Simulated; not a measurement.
# KZn4C3, r2SCAN: a self-consistent calculation at fixed positions

Program: an electronic-structure code (development build), plane waves with its own PAW datasets. The cell is a known structure type with other elements put in, at an estimated volume, with no exact symmetry. It was generated, and needn't be a real material.

## Input

Lengths are in Å, energies in eV and positions fractional. Keys for the starting density, mixing and convergence are left out.

```yaml
crystal:
  lattice:
    - [3.71248832, 0.00281437, -0.02012124]
    - [-1.85380687, 3.23624098, 0.00227754]
    - [-0.05830051, -2.18374307, 10.58762236]
  atoms:
    - { symbol: K, position: [0.435695, 0.969092, 0.496772] }
    - { symbol: Zn, position: [0.288219, 0.600583, 0.919091] }
    - { symbol: Zn, position: [0.669897, 0.370357, 0.084541] }
    - { symbol: Zn, position: [0.06789, 0.10601, 0.250173] }
    - { symbol: Zn, position: [0.906255, 0.774987, 0.734027] }
    - { symbol: C, position: [0.261591, 0.504405, 0.71716] }
    - { symbol: C, position: [0.723031, 0.525884, 0.297291] }
    - { symbol: C, position: [0.029035, 0.033119, 0.987504] }
kpoints:
  mp_grid: { grid: [6, 6, 2], shift: [0.0, 0.5, 0.5] }
magnetization:
  spin_polarized: false
scf:
  occupations: { method: fermi_dirac }
  lower_state_search: "off"
hamiltonian:
  pseudopotentials: { kind: paw }
  xc: r2scan
basis:
  ecutwfc: 500
```

## Result

- Free energy: -15592.3714 eV per cell, -1949.0464 eV per atom (its zero depends on the PAW datasets)
- Energy extrapolated to zero smearing: -15592.3017 eV per cell
- Valence electrons: 69
- k-points at the start of the run: 36
- Spin: not polarised

Electrons near each atom are the smooth valence density's integral over a sphere (radii in Å: K 1.40, Zn 1.40, C 1.06). The spheres may overlap, only waves up to 11 Å⁻¹ are summed, and the values aren't ionic charges.

| Atom | Electrons |
|---|---|
| K 1 | 7.89 |
| Zn 2 | 11.45 |
| Zn 3 | 11.30 |
| Zn 4 | 11.42 |
| Zn 5 | 11.47 |
| C 6 | 3.50 |
| C 7 | 3.46 |
| C 8 | 3.47 |

Long-wave Fourier components of the smooth valence density, as its integral over the cell times exp(-iG·r), in electrons:

| h k l | d, Å | Re | Im |
|---|---|---|---|
| 0 0 1 | 10.582 | 12.4 | -0.07 |
| 0 0 2 | 5.291 | -5.73 | -0.92 |
| 0 0 3 | 3.527 | 3.86 | 0.18 |
| 0 1 -1 | 3.223 | 6.25 | 2.39 |
| 1 -1 0 | 3.204 | 6.55 | -5.50 |
| 1 0 0 | 3.202 | 5.76 | -2.20 |
| 0 1 0 | 3.169 | -2.13 | 3.01 |
| 1 0 -1 | 3.165 | -3.02 | -0.77 |
| 1 -1 1 | 3.150 | -2.82 | -1.35 |
| 0 1 -2 | 3.003 | 5.09 | -2.44 |
| 1 -1 -1 | 2.990 | 5.57 | 4.92 |
| 1 0 1 | 2.974 | 5.15 | 0.96 |
| 1 0 -2 | 2.887 | -31.0 | -4.33 |
| 0 1 1 | 2.879 | -30.5 | -8.83 |

This state isn't known to be the ground state.
